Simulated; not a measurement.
# Fe4Ce2, r2SCAN +U: a self-consistent calculation at fixed positions

Program: an electronic-structure code (development build), plane waves with its own PAW datasets. The cell matches entry 1540986 of the Crystallography Open Database, at 0.999 times its volume per atom.

## Input

Lengths are in Å, energies in eV and positions fractional. Keys for the starting density, mixing and convergence are left out.

```yaml
crystal:
  lattice:
    - [0.0, 3.65849057, 3.65849057]
    - [3.65849057, 0.0, 3.65849057]
    - [3.65849057, 3.65849057, 0.0]
  atoms:
    - { symbol: Fe, position: [0.625, 0.625, 0.625], spin: 4.0 }
    - { symbol: Fe, position: [0.125, 0.625, 0.625], spin: 4.0 }
    - { symbol: Fe, position: [0.625, 0.625, 0.125], spin: 4.0 }
    - { symbol: Fe, position: [0.625, 0.125, 0.625], spin: 4.0 }
    - { symbol: Ce, position: [0.0, 0.0, 0.0], spin: 1.0 }
    - { symbol: Ce, position: [0.25, 0.25, 0.25], spin: 1.0 }
kpoints:
  mp_grid: { grid: [4, 4, 4], shift: [0.0, 0.0, 0.0] }
magnetization:
  spin_polarized: true
scf:
  occupations: { method: gaussian, width: 0.0179 }
hamiltonian:
  pseudopotentials: { kind: paw }
  xc: r2scan
  hubbard:
    projectors: all-electron-ortho-atomic
    sites:
      - { species: Ce, l: f, u: 4.48, j: 0.88 }
      - { species: Fe, l: d, u: 2.95, j: 0.63 }
basis:
  ecutwfc: 500
```

## Result

- Free energy: -31115.2084 eV per cell, -5185.8681 eV per atom (its zero depends on the PAW datasets)
- Energy extrapolated to zero smearing: -31115.2081 eV per cell
- Valence electrons: 88
- k-points at the start of the run: 36 (the crystal's symmetry wasn't imposed)
- Spin: collinear
- Total spin moment of the cell: about 7.0 μB

Electrons near each atom are the smooth valence density's integral over a sphere (radii in Å: Fe 1.40, Ce 1.40). The spheres may overlap, only waves up to 11 Å⁻¹ are summed, and the values aren't ionic charges. The spin moments are the program's own, from other spheres that don't overlap.

| Atom | Electrons | Spin moment, μB |
|---|---|---|
| Fe 1 | 15.75 | 2.71 |
| Fe 2 | 15.75 | 2.71 |
| Fe 3 | 15.75 | 2.71 |
| Fe 4 | 15.75 | 2.71 |
| Ce 5 | 9.66 | -1.38 |
| Ce 6 | 9.66 | -1.38 |

Long-wave Fourier components of the smooth valence density, as its integral over the cell times exp(-iG·r), in electrons:

| h k l | d, Å | Re | Im |
|---|---|---|---|
| 0 0 1 | 4.224 | -11.7 | 11.7 |
| 0 1 0 | 4.224 | -11.7 | 11.7 |
| 1 0 0 | 4.224 | -11.7 | 11.7 |
| 1 1 1 | 4.224 | -11.7 | -11.7 |
| 1 2 1 | 2.587 | 6.83 | 0.00 |
| 2 1 1 | 2.587 | 6.84 | 0.00 |
| 0 1 -1 | 2.587 | 6.84 | 0.00 |
| 1 0 -1 | 2.587 | 6.83 | 0.00 |
| 1 1 2 | 2.587 | 6.84 | 0.00 |
| 1 -1 0 | 2.587 | 6.84 | 0.00 |
| 0 1 2 | 2.206 | 15.1 | 15.1 |
| 0 2 1 | 2.206 | 15.2 | 15.2 |
| 1 0 2 | 2.206 | 15.2 | 15.2 |
| 1 1 -1 | 2.206 | 15.2 | -15.2 |

This state isn't known to be the ground state. An open f shell has many self-consistent states, and a run often ends in a higher one.
